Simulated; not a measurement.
# Li2V4O8, PBE +U: a self-consistent calculation at fixed positions

Program: an electronic-structure code (development build), plane waves with its own PAW datasets. The cell is a known structure type with other elements put in, at an estimated volume. It was generated, and needn't be a real material.

## Input

Lengths are in Å, energies in eV and positions fractional. Keys for the starting density, mixing and convergence are left out.

```yaml
crystal:
  lattice:
    - [0.0, 4.20450944, 4.20450944]
    - [4.20450944, 0.0, 4.20450944]
    - [4.20450944, 4.20450944, 0.0]
  atoms:
    - { symbol: Li, position: [0.0, 0.0, 0.0] }
    - { symbol: Li, position: [0.25, 0.25, 0.25] }
    - { symbol: V, position: [0.625, 0.625, 0.625] }
    - { symbol: V, position: [0.125, 0.625, 0.625] }
    - { symbol: V, position: [0.625, 0.625, 0.125] }
    - { symbol: V, position: [0.625, 0.125, 0.625] }
    - { symbol: O, position: [0.39, 0.39, 0.39] }
    - { symbol: O, position: [0.42, 0.86, 0.86] }
    - { symbol: O, position: [0.39, 0.39, 0.83] }
    - { symbol: O, position: [0.86, 0.42, 0.86] }
    - { symbol: O, position: [0.83, 0.39, 0.39] }
    - { symbol: O, position: [0.86, 0.86, 0.86] }
    - { symbol: O, position: [0.39, 0.83, 0.39] }
    - { symbol: O, position: [0.86, 0.86, 0.42] }
kpoints:
  mp_grid: { grid: [4, 4, 4], shift: [0.0, 0.0, 0.0] }
magnetization:
  spin_polarized: true
scf:
  occupations: { method: fermi_dirac, width: 0.0537 }
hamiltonian:
  pseudopotentials: { kind: paw }
  xc: pbe
  hubbard:
    projectors: all-electron-ortho-atomic
    sites: [{ species: V, l: d, u_eff: 5.36 }]
basis:
  ecutwfc: 420
```

## Result

- Free energy: -16595.0479 eV per cell, -1185.3606 eV per atom (its zero depends on the PAW datasets)
- Energy extrapolated to zero smearing: -16595.0479 eV per cell
- Valence electrons: 106
- k-points at the start of the run: 36 (the crystal's symmetry wasn't imposed)
- Spin: collinear
- Total spin moment of the cell: about 6.0 μB

Electrons near each atom are the smooth valence density's integral over a sphere (radii in Å: Li 1.40, V 1.40, O 0.95). The spheres may overlap, only waves up to 11 Å⁻¹ are summed, and the values aren't ionic charges. The spin moments are the program's own, from other spheres that don't overlap.

| Atom | Electrons | Spin moment, μB |
|---|---|---|
| Li 1 | 3.20 | 0.00 |
| Li 2 | 3.20 | 0.00 |
| V 3 | 13.02 | 1.53 |
| V 4 | 13.02 | 1.53 |
| V 5 | 12.88 | 0.92 |
| V 6 | 12.88 | 0.92 |
| O 7 | 5.77 | -0.02 |
| O 8 | 5.77 | -0.02 |
| O 9 | 5.78 | -0.04 |
| O 10 | 5.78 | -0.04 |
| O 11 | 5.77 | -0.02 |
| O 12 | 5.77 | -0.02 |
| O 13 | 5.78 | -0.04 |
| O 14 | 5.78 | -0.04 |

Long-wave Fourier components of the smooth valence density, as its integral over the cell times exp(-iG·r), in electrons:

| h k l | d, Å | Re | Im |
|---|---|---|---|
| 0 0 1 | 4.855 | -16.8 | 16.8 |
| 0 1 0 | 4.855 | -16.8 | 16.8 |
| 1 0 0 | 4.855 | -16.8 | 16.8 |
| 1 1 1 | 4.855 | -16.8 | -16.8 |
| 0 1 1 | 4.205 | 0.00 | -0.24 |
| 0 1 -1 | 2.973 | 5.31 | 0.00 |
| 1 0 -1 | 2.973 | 5.08 | 0.00 |
| 1 1 2 | 2.973 | 5.08 | 0.00 |
| 1 2 1 | 2.973 | 5.08 | 0.00 |
| 1 -1 0 | 2.973 | 5.08 | 0.00 |
| 2 1 1 | 2.973 | 4.73 | 0.00 |
| 1 1 -1 | 2.535 | 10.6 | -10.6 |
| 1 2 0 | 2.535 | 10.6 | 10.6 |
| 1 2 2 | 2.535 | 10.6 | -10.6 |

This state isn't known to be the ground state.
